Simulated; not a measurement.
# F5AgSn, a composed functional: a self-consistent calculation at fixed positions

Program: an electronic-structure code (development build), plane waves with its own PAW datasets. The cell is a crystal's, with a point defect. It was generated, and needn't be a real material.

## Input

Lengths are in Å, energies in eV and positions fractional. Keys for the starting density, mixing and convergence are left out.

```yaml
crystal:
  lattice:
    - [5.188994, -0.021235, 0.002628]
    - [-2.540545, 4.684529, 0.005535]
    - [0.082299, -2.780555, 5.010063]
  atoms:
    - { symbol: F, position: [0.236106, 0.843334, 0.718277] }
    - { symbol: F, position: [0.739053, 0.156742, 0.241932] }
    - { symbol: F, position: [0.416509, 0.530802, 0.272196] }
    - { symbol: F, position: [0.833351, 0.096193, 0.747661] }
    - { symbol: F, position: [0.124147, 0.869897, 0.281598] }
    - { symbol: Ag, position: [0.999123, 0.992765, 0.005717] }
    - { symbol: Sn, position: [0.476313, 0.993794, 0.486766] }
kpoints:
  mp_grid: { grid: [4, 5, 4], shift: [0.0, 0.0, 0.5] }
magnetization:
  spin_polarized: false
scf:
  occupations: { method: gaussian, width: 0.1092 }
  lower_state_search: "off"
hamiltonian:
  pseudopotentials: { kind: paw }
  xc: { exchange: r2scan, correlation: pbe }
basis:
  ecutwfc: 500
```

## Result

- Free energy: -17689.6908 eV per cell, -2527.0987 eV per atom (its zero depends on the PAW datasets)
- Energy extrapolated to zero smearing: -17689.6900 eV per cell
- Valence electrons: 68
- k-points at the start of the run: 40
- Spin: not polarised

Electrons near each atom are the smooth valence density's integral over a sphere (radii in Å: F 0.96, Ag 1.40, Sn 1.40). The spheres may overlap, only waves up to 11 Å⁻¹ are summed, and the values aren't ionic charges.

| Atom | Electrons |
|---|---|
| F 1 | 6.77 |
| F 2 | 6.72 |
| F 3 | 6.73 |
| F 4 | 6.72 |
| F 5 | 6.82 |
| Ag 6 | 18.04 |
| Sn 7 | 12.53 |

Long-wave Fourier components of the smooth valence density, as its integral over the cell times exp(-iG·r), in electrons:

| h k l | d, Å | Re | Im |
|---|---|---|---|
| 0 0 1 | 5.014 | 2.12 | -8.00 |
| 1 0 0 | 4.417 | 7.69 | -3.52 |
| 0 1 -1 | 4.370 | 5.80 | -7.83 |
| 1 -1 0 | 4.346 | -1.07 | 1.71 |
| 0 1 0 | 4.090 | 34.8 | 3.33 |
| 1 -1 1 | 3.854 | 22.5 | -2.20 |
| 1 0 -1 | 3.800 | 23.9 | -1.14 |
| 1 0 1 | 2.977 | 19.6 | 8.43 |
| 1 -1 -1 | 2.910 | 21.5 | 5.26 |
| 0 1 -2 | 2.834 | 11.9 | 0.87 |
| 1 1 -1 | 2.674 | 11.1 | 7.05 |
| 1 -2 1 | 2.660 | 5.60 | 3.86 |
| 0 1 1 | 2.611 | 2.85 | 3.10 |
| 2 -1 0 | 2.594 | 2.78 | -5.59 |

This state isn't known to be the ground state.
